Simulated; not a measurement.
# Bi4Fe4O12, PBE +U: a self-consistent calculation at fixed positions

Program: an electronic-structure code (development build), plane waves with its own PAW datasets. The cell matches entry 4333972 of the Crystallography Open Database, at 0.995 times its volume per atom.

## Input

Lengths are in Å, energies in eV and positions fractional. Keys for the starting density, mixing and convergence are left out.

```yaml
crystal:
  lattice:
    - [8.35083782, 1.58804127, 4.5524442]
    - [2.78362925, 4.88180788, 0.0]
    - [2.78347951, -1.58804127, -4.5524442]
  atoms:
    - { symbol: Bi, position: [0.27222, 0.54186, 0.07655] }
    - { symbol: Bi, position: [0.77222, 0.54186, 0.57655] }
    - { symbol: Bi, position: [0.2723, 0.0422, 0.5766] }
    - { symbol: Bi, position: [0.7723, 0.0422, 0.0766] }
    - { symbol: Fe, position: [0.0514, 0.2047, 0.0793] }
    - { symbol: Fe, position: [0.5514, 0.2047, 0.5793] }
    - { symbol: Fe, position: [0.0511, 0.7033, 0.5754] }
    - { symbol: Fe, position: [0.5511, 0.7033, 0.0754] }
    - { symbol: O, position: [0.304, 0.408, 0.506] }
    - { symbol: O, position: [0.804, 0.408, 0.006] }
    - { symbol: O, position: [0.0355, 0.393, 0.3875] }
    - { symbol: O, position: [0.5355, 0.393, 0.8875] }
    - { symbol: O, position: [0.313, 0.903, 0.152] }
    - { symbol: O, position: [0.813, 0.903, 0.652] }
    - { symbol: O, position: [0.1165, 0.4, 0.8535] }
    - { symbol: O, position: [0.6165, 0.4, 0.3535] }
    - { symbol: O, position: [0.048, 0.888, 0.284] }
    - { symbol: O, position: [0.548, 0.888, 0.784] }
    - { symbol: O, position: [0.1155, 0.885, 0.7965] }
    - { symbol: O, position: [0.6155, 0.885, 0.2965] }
kpoints:
  mp_grid: { grid: [3, 4, 3], shift: [0.0, 0.5, 0.0] }
magnetization:
  spin_polarized: true
scf:
  occupations: { method: fermi_dirac }
hamiltonian:
  pseudopotentials: { kind: paw }
  xc: pbe
  hubbard:
    projectors: all-electron-ortho-atomic
    sites: [{ species: Fe, l: d, u_eff: 6.04 }]
basis:
  ecutwfc: 420
```

## Result

- Free energy: -74301.9197 eV per cell, -3715.0960 eV per atom (its zero depends on the PAW datasets)
- Energy extrapolated to zero smearing: -74301.9197 eV per cell
- Valence electrons: 196
- k-points at the start of the run: 18 (the crystal's symmetry wasn't imposed)
- Spin: collinear
- Total spin moment of the cell: about 0.0 μB

Electrons near each atom are the smooth valence density's integral over a sphere (radii in Å: Bi 1.40, Fe 1.40, O 0.95). The spheres may overlap, only waves up to 11 Å⁻¹ are summed, and the values aren't ionic charges. The spin moments are the program's own, from other spheres that don't overlap.

| Atom | Electrons | Spin moment, μB |
|---|---|---|
| Bi 1 | 12.72 | 0.00 |
| Bi 2 | 12.72 | 0.00 |
| Bi 3 | 12.69 | 0.00 |
| Bi 4 | 12.69 | 0.00 |
| Fe 5 | 15.55 | 3.88 |
| Fe 6 | 15.55 | 3.88 |
| Fe 7 | 15.96 | -3.84 |
| Fe 8 | 15.96 | -3.84 |
| O 9 | 5.70 | 0.04 |
| O 10 | 5.70 | 0.04 |
| O 11 | 5.71 | 0.05 |
| O 12 | 5.71 | 0.05 |
| O 13 | 5.70 | -0.03 |
| O 14 | 5.70 | -0.03 |
| O 15 | 5.70 | 0.05 |
| O 16 | 5.70 | 0.05 |
| O 17 | 5.72 | -0.04 |
| O 18 | 5.72 | -0.04 |
| O 19 | 5.71 | -0.04 |
| O 20 | 5.71 | -0.04 |

Long-wave Fourier components of the smooth valence density, as its integral over the cell times exp(-iG·r), in electrons:

| h k l | d, Å | Re | Im |
|---|---|---|---|
| 0 1 0 | 4.609 | -1.27 | 1.24 |
| 2 1 0 | 4.553 | 0.92 | 0.54 |
| 1 0 1 | 4.553 | -2.15 | 0.47 |
| 1 0 -1 | 4.552 | -2.08 | 0.58 |
| 1 1 -1 | 3.955 | 32.8 | -15.1 |
| 2 0 0 | 3.955 | 7.16 | -36.2 |
| 1 1 1 | 3.955 | 2.69 | -34.7 |
| 2 2 0 | 2.810 | -50.3 | 27.4 |
| 1 -1 1 | 2.810 | 34.7 | 42.7 |
| 1 -1 -1 | 2.809 | -14.5 | 53.1 |
| 3 1 -1 | 2.784 | -8.36 | -49.5 |
| 0 0 2 | 2.784 | 30.3 | -42.7 |
| 3 1 1 | 2.784 | -48.6 | -18.9 |
| 1 2 -1 | 2.399 | 0.93 | -1.66 |

This state isn't known to be the ground state.
